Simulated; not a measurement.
# Se8Tb4Cu4, r2SCAN: a self-consistent calculation at fixed positions

Program: an electronic-structure code (development build), plane waves with its own PAW datasets. The cell is a known structure type with other elements put in, at an estimated volume. It was generated, and needn't be a real material.

## Input

Lengths are in Å, energies in eV and positions fractional. Keys for the starting density, mixing and convergence are left out.

```yaml
crystal:
  lattice:
    - [13.820601, 0.0, 0.0]
    - [0.0, 4.096838, 0.0]
    - [0.0, 0.0, 6.45914]
  atoms:
    - { symbol: Se, position: [0.2935, 0.25, 0.2308] }
    - { symbol: Se, position: [0.2065, 0.75, 0.7308] }
    - { symbol: Se, position: [0.7935, 0.25, 0.2692] }
    - { symbol: Se, position: [0.7065, 0.75, 0.7692] }
    - { symbol: Se, position: [0.4622, 0.25, 0.759] }
    - { symbol: Se, position: [0.0378, 0.75, 0.259] }
    - { symbol: Se, position: [0.9622, 0.25, 0.741] }
    - { symbol: Se, position: [0.5378, 0.75, 0.241] }
    - { symbol: Tb, position: [0.13466, 0.25, 0.49264] }
    - { symbol: Tb, position: [0.36534, 0.75, 0.99264] }
    - { symbol: Tb, position: [0.63466, 0.25, 0.00736] }
    - { symbol: Tb, position: [0.86534, 0.75, 0.50736] }
    - { symbol: Cu, position: [0.4478, 0.25, 0.3885] }
    - { symbol: Cu, position: [0.0522, 0.75, 0.8885] }
    - { symbol: Cu, position: [0.9478, 0.25, 0.1115] }
    - { symbol: Cu, position: [0.5522, 0.75, 0.6115] }
kpoints:
  mp_grid: { grid: [2, 5, 3], shift: [0.0, 0.5, 0.0] }
magnetization:
  spin_polarized: false
scf:
  occupations: { method: methfessel_paxton, width: 0.013 }
hamiltonian:
  pseudopotentials: { kind: paw }
  xc: r2scan
basis:
  ecutwfc: 500
```

## Result

- Free energy: -110176.9666 eV per cell, -6886.0604 eV per atom (its zero depends on the PAW datasets)
- Energy extrapolated to zero smearing: -110176.9666 eV per cell
- Valence electrons: 280
- k-points at the start of the run: 16 (the crystal's symmetry wasn't imposed)
- Spin: not polarised

Electrons near each atom are the smooth valence density's integral over a sphere (radii in Å: Se 1.40, Tb 1.40, Cu 1.40). The spheres may overlap, only waves up to 11 Å⁻¹ are summed, and the values aren't ionic charges.

| Atom | Electrons |
|---|---|
| Se 1 | 15.25 |
| Se 2 | 15.25 |
| Se 3 | 15.25 |
| Se 4 | 15.25 |
| Se 5 | 15.25 |
| Se 6 | 15.25 |
| Se 7 | 15.25 |
| Se 8 | 15.25 |
| Tb 9 | 16.80 |
| Tb 10 | 16.80 |
| Tb 11 | 16.80 |
| Tb 12 | 16.80 |
| Cu 13 | 18.55 |
| Cu 14 | 18.55 |
| Cu 15 | 18.55 |
| Cu 16 | 18.55 |

Long-wave Fourier components of the smooth valence density, as its integral over the cell times exp(-iG·r), in electrons:

| h k l | d, Å | Re | Im |
|---|---|---|---|
| 2 0 0 | 6.910 | 50.5 | 0.00 |
| 1 0 1 | 5.852 | 3.07 | 0.00 |
| 1 0 -1 | 5.852 | 3.07 | 0.00 |
| 2 0 1 | 4.719 | 27.2 | 0.00 |
| 2 0 -1 | 4.719 | -27.2 | 0.00 |
| 3 0 1 | 3.751 | 72.9 | 0.00 |
| 3 0 -1 | 3.751 | 72.9 | 0.00 |
| 2 1 0 | 3.524 | 33.8 | 0.01 |
| 2 -1 0 | 3.524 | -33.8 | 0.01 |
| 0 1 1 | 3.460 | -41.9 | 0.03 |
| 0 1 -1 | 3.460 | 41.9 | -0.03 |
| 4 0 0 | 3.455 | 15.8 | 0.00 |
| 1 1 1 | 3.356 | 46.3 | 0.00 |
| 1 1 -1 | 3.356 | 46.3 | 0.00 |

This state isn't known to be the ground state.
